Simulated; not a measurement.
# Fe2Ag4S8, BLYP: a self-consistent calculation at fixed positions

Program: an electronic-structure code (development build), plane waves with its own PAW datasets. The cell is a known structure type with other elements put in, at an estimated volume. It was generated, and needn't be a real material.

## Input

Lengths are in Å, energies in eV and positions fractional. Keys for the starting density, mixing and convergence are left out.

```yaml
crystal:
  lattice:
    - [0.0, 5.199503, 5.199503]
    - [5.199503, 0.0, 5.199503]
    - [5.199503, 5.199503, 0.0]
  atoms:
    - { symbol: Fe, position: [0.125, 0.125, 0.125] }
    - { symbol: Fe, position: [0.875, 0.875, 0.875] }
    - { symbol: Ag, position: [0.5, 0.5, 0.5] }
    - { symbol: Ag, position: [0.0, 0.5, 0.5] }
    - { symbol: Ag, position: [0.5, 0.5, 0.0] }
    - { symbol: Ag, position: [0.5, 0.0, 0.5] }
    - { symbol: S, position: [0.25954, 0.25954, 0.25954] }
    - { symbol: S, position: [0.27862, 0.74046, 0.74046] }
    - { symbol: S, position: [0.25954, 0.25954, 0.72138] }
    - { symbol: S, position: [0.74046, 0.27862, 0.74046] }
    - { symbol: S, position: [0.72138, 0.25954, 0.25954] }
    - { symbol: S, position: [0.74046, 0.74046, 0.74046] }
    - { symbol: S, position: [0.25954, 0.72138, 0.25954] }
    - { symbol: S, position: [0.74046, 0.74046, 0.27862] }
kpoints:
  mp_grid: { grid: [3, 3, 3], shift: [0.0, 0.0, 0.0] }
magnetization:
  spin_polarized: false
scf:
  occupations: { method: gaussian, width: 0.0176 }
  lower_state_search: "off"
hamiltonian:
  pseudopotentials: { kind: paw }
  xc: blyp
basis:
  ecutwfc: 420
```

## Result

- Free energy: -46649.0913 eV per cell, -3332.0779 eV per atom (its zero depends on the PAW datasets)
- Energy extrapolated to zero smearing: -46649.0903 eV per cell
- Valence electrons: 156
- k-points at the start of the run: 4
- Spin: not polarised

Electrons near each atom are the smooth valence density's integral over a sphere (radii in Å: Fe 1.40, Ag 1.40, S 1.32). The spheres may overlap, only waves up to 11 Å⁻¹ are summed, and the values aren't ionic charges.

| Atom | Electrons |
|---|---|
| Fe 1 | 15.30 |
| Fe 2 | 15.30 |
| Ag 3 | 18.24 |
| Ag 4 | 18.24 |
| Ag 5 | 18.24 |
| Ag 6 | 18.24 |
| S 7 | 5.28 |
| S 8 | 5.28 |
| S 9 | 5.28 |
| S 10 | 5.28 |
| S 11 | 5.28 |
| S 12 | 5.28 |
| S 13 | 5.28 |
| S 14 | 5.28 |

Long-wave Fourier components of the smooth valence density, as its integral over the cell times exp(-iG·r), in electrons:

| h k l | d, Å | Re | Im |
|---|---|---|---|
| 0 0 1 | 6.004 | -16.8 | 0.00 |
| 0 1 0 | 6.004 | -16.8 | 0.00 |
| 1 0 0 | 6.004 | -16.8 | 0.00 |
| 1 1 1 | 6.004 | 16.8 | 0.00 |
| 1 2 1 | 3.677 | -25.4 | 0.00 |
| 2 1 1 | 3.677 | -25.4 | 0.00 |
| 0 1 -1 | 3.677 | 25.4 | 0.00 |
| 1 0 -1 | 3.677 | 25.4 | 0.00 |
| 1 1 2 | 3.677 | -25.4 | 0.00 |
| 1 -1 0 | 3.677 | 25.4 | 0.00 |
| 1 2 2 | 3.135 | -41.8 | 0.00 |
| 2 1 2 | 3.135 | -41.8 | 0.00 |
| 0 1 2 | 3.135 | -41.8 | 0.00 |
| 0 2 1 | 3.135 | -41.8 | 0.00 |

This state isn't known to be the ground state.
